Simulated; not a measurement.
# Ti4S6, a composed functional +U: a self-consistent calculation at fixed positions

Program: an electronic-structure code (development build), plane waves with its own PAW datasets. The cell is a known structure type with other elements put in, then strained and with its atoms displaced. It was generated, and needn't be a real material.

## Input

Lengths are in Å, energies in eV and positions fractional. Keys for the starting density, mixing and convergence are left out.

```yaml
crystal:
  lattice:
    - [5.679571, -0.199276, 0.075338]
    - [-2.82788, 1.758693, 5.595982]
    - [3.012364, -5.23673, 0.087763]
  atoms:
    - { symbol: Ti, position: [0.331491, 0.983538, 0.33075], spin: 1.0 }
    - { symbol: Ti, position: [0.673626, 0.016622, 0.67683], spin: -1.0 }
    - { symbol: Ti, position: [0.013578, 0.996001, 0.979945], spin: 1.0 }
    - { symbol: S, position: [0.581512, 0.745782, 0.243855] }
    - { symbol: S, position: [0.251405, 0.773215, 0.91396] }
    - { symbol: S, position: [0.907365, 0.742287, 0.586765] }
    - { symbol: S, position: [0.425429, 0.257892, 0.748803] }
    - { symbol: S, position: [0.76114, 0.246362, 0.090883] }
    - { symbol: S, position: [0.070058, 0.238445, 0.427981] }
    - { symbol: Ti, position: [0.519917, 0.505947, 0.483838], spin: 1.0 }
kpoints:
  mp_grid: { grid: [4, 3, 4], shift: [0.0, 0.0, 0.0] }
magnetization:
  spin_polarized: true
scf:
  occupations: { method: tetrahedron }
hamiltonian:
  pseudopotentials: { kind: paw }
  xc: { exchange: { pbe: 0.19, rpw86: 0.81 }, correlation: pbe }
  hubbard:
    projectors: all-electron-ortho-atomic
    sites: [{ species: Ti, l: d, u_eff: 6.69 }]
basis:
  ecutwfc: 420
```

## Result

- Free energy: -15539.2788 eV per cell, -1553.9279 eV per atom (its zero depends on the PAW datasets)
- Valence electrons: 84
- k-points at the start of the run: 26
- Spin: collinear
- Total spin moment of the cell: about 2.0 μB

Electrons near each atom are the smooth valence density's integral over a sphere (radii in Å: Ti 1.40, S 1.32). The spheres may overlap, only waves up to 11 Å⁻¹ are summed, and the values aren't ionic charges. The spin moments are the program's own, from other spheres that don't overlap.

| Atom | Electrons | Spin moment, μB |
|---|---|---|
| Ti 1 | 11.25 | 0.78 |
| Ti 2 | 11.37 | -0.72 |
| Ti 3 | 11.36 | 0.74 |
| S 4 | 5.69 | -0.03 |
| S 5 | 5.79 | -0.01 |
| S 6 | 5.74 | -0.02 |
| S 7 | 5.68 | -0.02 |
| S 8 | 5.74 | -0.01 |
| S 9 | 5.70 | -0.02 |
| Ti 10 | 11.13 | 0.82 |

Long-wave Fourier components of the smooth valence density, as the integral over the cell of the density times exp(-iG·r), in electrons:

| h k l | d, Å | Re | Im |
|---|---|---|---|
| 0 1 0 | 5.648 | 20.6 | 0.56 |
| 0 0 1 | 4.932 | -8.99 | 0.73 |
| 1 -1 1 | 4.852 | -8.30 | 0.46 |
| 1 0 0 | 4.655 | -8.66 | 1.24 |
| 1 0 1 | 4.438 | 8.15 | 0.09 |
| 0 1 -1 | 4.352 | 8.40 | -1.98 |
| 1 -1 0 | 4.169 | 7.59 | -1.80 |
| 0 1 1 | 3.295 | 9.93 | 2.06 |
| 1 -2 1 | 3.213 | 8.13 | -0.34 |
| 1 1 0 | 3.203 | 9.73 | -2.45 |
| 1 -1 2 | 3.020 | 22.1 | 1.05 |
| 1 1 1 | 2.866 | -9.01 | 0.78 |
| 1 0 -1 | 2.843 | 20.0 | -3.07 |
| 2 -1 1 | 2.834 | 19.3 | -2.02 |

A later search on this cell and these settings reached a lower state, so the state above isn't the ground state.
